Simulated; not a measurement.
# Er8Si8, PBE: a self-consistent calculation at fixed positions

Program: an electronic-structure code (development build), plane waves with its own PAW datasets. The cell is strained, with displaced atoms. It was generated, and needn't be a real material.

## Input

Lengths are in Å, energies in eV and positions fractional. Keys for the starting density, mixing and convergence are left out.

```yaml
crystal:
  lattice:
    - [8.322484, -0.030632, -0.037185]
    - [2.116311, -5.134943, -3.744827]
    - [-2.082764, 5.142338, -3.736359]
  atoms:
    - { symbol: Er, position: [0.061834, 0.733519, 0.989695] }
    - { symbol: Er, position: [0.076088, 0.219823, 0.500087] }
    - { symbol: Er, position: [0.569873, 0.721245, 0.032711] }
    - { symbol: Er, position: [0.55017, 0.243565, 0.517775] }
    - { symbol: Er, position: [0.422555, 0.783816, 0.446718] }
    - { symbol: Er, position: [0.431743, 0.22248, 0.965849] }
    - { symbol: Er, position: [0.928799, 0.748388, 0.481938] }
    - { symbol: Er, position: [0.934877, 0.280293, 0.995244] }
    - { symbol: Si, position: [0.227836, 0.446882, 0.338868] }
    - { symbol: Si, position: [0.203671, 0.968192, 0.78523] }
    - { symbol: Si, position: [0.755466, 0.444987, 0.334159] }
    - { symbol: Si, position: [0.698464, 0.978789, 0.818349] }
    - { symbol: Si, position: [0.273637, 0.060523, 0.202917] }
    - { symbol: Si, position: [0.276819, 0.548045, 0.666021] }
    - { symbol: Si, position: [0.80676, 0.042895, 0.189489] }
    - { symbol: Si, position: [0.803225, 0.575719, 0.678565] }
kpoints:
  mp_grid: { grid: [3, 3, 3], shift: [0.0, 0.5, 0.5] }
magnetization:
  spin_polarized: false
scf:
  occupations: { method: fermi_dirac }
  lower_state_search: "off"
hamiltonian:
  pseudopotentials: { kind: paw }
  xc: pbe
basis:
  ecutwfc: 420
```

## Result

- Free energy: -101781.6751 eV per cell, -6361.3547 eV per atom (its zero depends on the PAW datasets)
- Energy extrapolated to zero smearing: -101779.5734 eV per cell
- Valence electrons: 208
- k-points at the start of the run: 14
- Spin: not polarised

Electrons near each atom are the smooth valence density's integral over a sphere (radii in Å: Er 1.40, Si 1.40). The spheres may overlap, only waves up to 11 Å⁻¹ are summed, and the values aren't ionic charges.

| Atom | Electrons |
|---|---|
| Er 1 | 20.17 |
| Er 2 | 20.28 |
| Er 3 | 20.05 |
| Er 4 | 20.16 |
| Er 5 | 20.13 |
| Er 6 | 20.19 |
| Er 7 | 20.26 |
| Er 8 | 20.13 |
| Si 9 | 3.98 |
| Si 10 | 3.54 |
| Si 11 | 3.88 |
| Si 12 | 3.69 |
| Si 13 | 3.72 |
| Si 14 | 3.89 |
| Si 15 | 3.63 |
| Si 16 | 3.82 |

Long-wave Fourier components of the smooth valence density, as its integral over the cell times exp(-iG·r), in electrons:

| h k l | d, Å | Re | Im |
|---|---|---|---|
| 1 0 0 | 7.692 | 1.41 | -3.55 |
| 0 0 1 | 6.051 | -1.70 | -4.25 |
| 0 1 0 | 6.039 | 2.96 | -0.54 |
| 1 1 0 | 5.397 | -10.6 | -3.88 |
| 1 0 -1 | 5.356 | -0.21 | 2.19 |
| 1 1 -1 | 5.304 | 12.9 | -0.98 |
| 0 1 -1 | 5.131 | -16.3 | 0.87 |
| 1 0 1 | 4.321 | 1.68 | 6.62 |
| 1 -1 0 | 4.291 | -2.54 | -8.76 |
| 2 1 -1 | 3.866 | 65.3 | 3.43 |
| 2 0 0 | 3.846 | 74.7 | 4.74 |
| 0 1 1 | 3.740 | 5.26 | 1.01 |
| 1 -1 1 | 3.671 | 6.21 | 2.10 |
| 2 1 0 | 3.650 | 0.22 | -0.88 |

This state isn't known to be the ground state.
